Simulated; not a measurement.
# Y2Mn2P2F2, PBE: a self-consistent calculation at fixed positions

Program: an electronic-structure code (development build), plane waves with its own PAW datasets. The cell is a known structure type with other elements put in, then strained and with its atoms displaced. It was generated, and needn't be a real material.

## Input

Lengths are in Å, energies in eV and positions fractional. Keys for the starting density, mixing and convergence are left out.

```yaml
crystal:
  lattice:
    - [3.874776, -0.005282, 0.00178]
    - [-0.005282, 3.878357, -0.000197]
    - [0.003953, -0.000438, 8.601587]
  atoms:
    - { symbol: "Y", position: [0.564232, 0.985105, 0.131674] }
    - { symbol: "Y", position: [0.959457, 0.530065, 0.851362] }
    - { symbol: Mn, position: [0.033914, 0.056628, 0.498542] }
    - { symbol: Mn, position: [0.508489, 0.437592, 0.49886] }
    - { symbol: P, position: [0.946102, 0.544867, 0.317363] }
    - { symbol: P, position: [0.557519, 0.010203, 0.612748] }
    - { symbol: F, position: [0.977895, 0.975912, 0.99049] }
    - { symbol: F, position: [0.521917, 0.473188, 0.977455] }
kpoints:
  mp_grid: { grid: [5, 5, 2], shift: [0.0, 0.0, 0.5] }
magnetization:
  spin_polarized: false
scf:
  occupations: { method: fermi_dirac }
  lower_state_search: "off"
hamiltonian:
  pseudopotentials: { kind: paw }
  xc: pbe
basis:
  ecutwfc: 420
```

## Result

- Free energy: -18628.1461 eV per cell, -2328.5183 eV per atom (its zero depends on the PAW datasets)
- Energy extrapolated to zero smearing: -18628.0310 eV per cell
- Valence electrons: 76
- k-points at the start of the run: 25
- Spin: not polarised

Electrons near each atom are the smooth valence density's integral over a sphere (radii in Å: Y 1.40, Mn 1.40, P 1.39, F 0.96). The spheres may overlap, only waves up to 11 Å⁻¹ are summed, and the values aren't ionic charges.

| Atom | Electrons |
|---|---|
| Y 1 | 9.02 |
| Y 2 | 9.04 |
| Mn 3 | 15.03 |
| Mn 4 | 15.19 |
| P 5 | 4.62 |
| P 6 | 5.55 |
| F 7 | 6.84 |
| F 8 | 6.81 |

Long-wave Fourier components of the smooth valence density, as its integral over the cell times exp(-iG·r), in electrons:

| h k l | d, Å | Re | Im |
|---|---|---|---|
| 0 0 1 | 8.602 | -8.02 | 0.63 |
| 0 0 2 | 4.301 | 32.3 | 1.72 |
| 0 1 0 | 3.878 | 0.38 | -6.36 |
| 1 0 0 | 3.875 | 0.05 | 6.15 |
| 0 1 -1 | 3.536 | -0.68 | 15.5 |
| 0 1 1 | 3.535 | -0.21 | 3.14 |
| 1 0 1 | 3.534 | 1.36 | 9.94 |
| 1 0 -1 | 3.532 | 0.26 | 0.15 |
| 0 1 -2 | 2.880 | 3.28 | 4.85 |
| 0 1 2 | 2.880 | 2.00 | -21.3 |
| 1 0 2 | 2.880 | -1.68 | 9.95 |
| 1 0 -2 | 2.877 | -3.02 | -11.9 |
| 0 0 3 | 2.867 | -16.5 | 3.23 |
| 1 -1 0 | 2.745 | 17.8 | -4.74 |

This state isn't known to be the ground state.
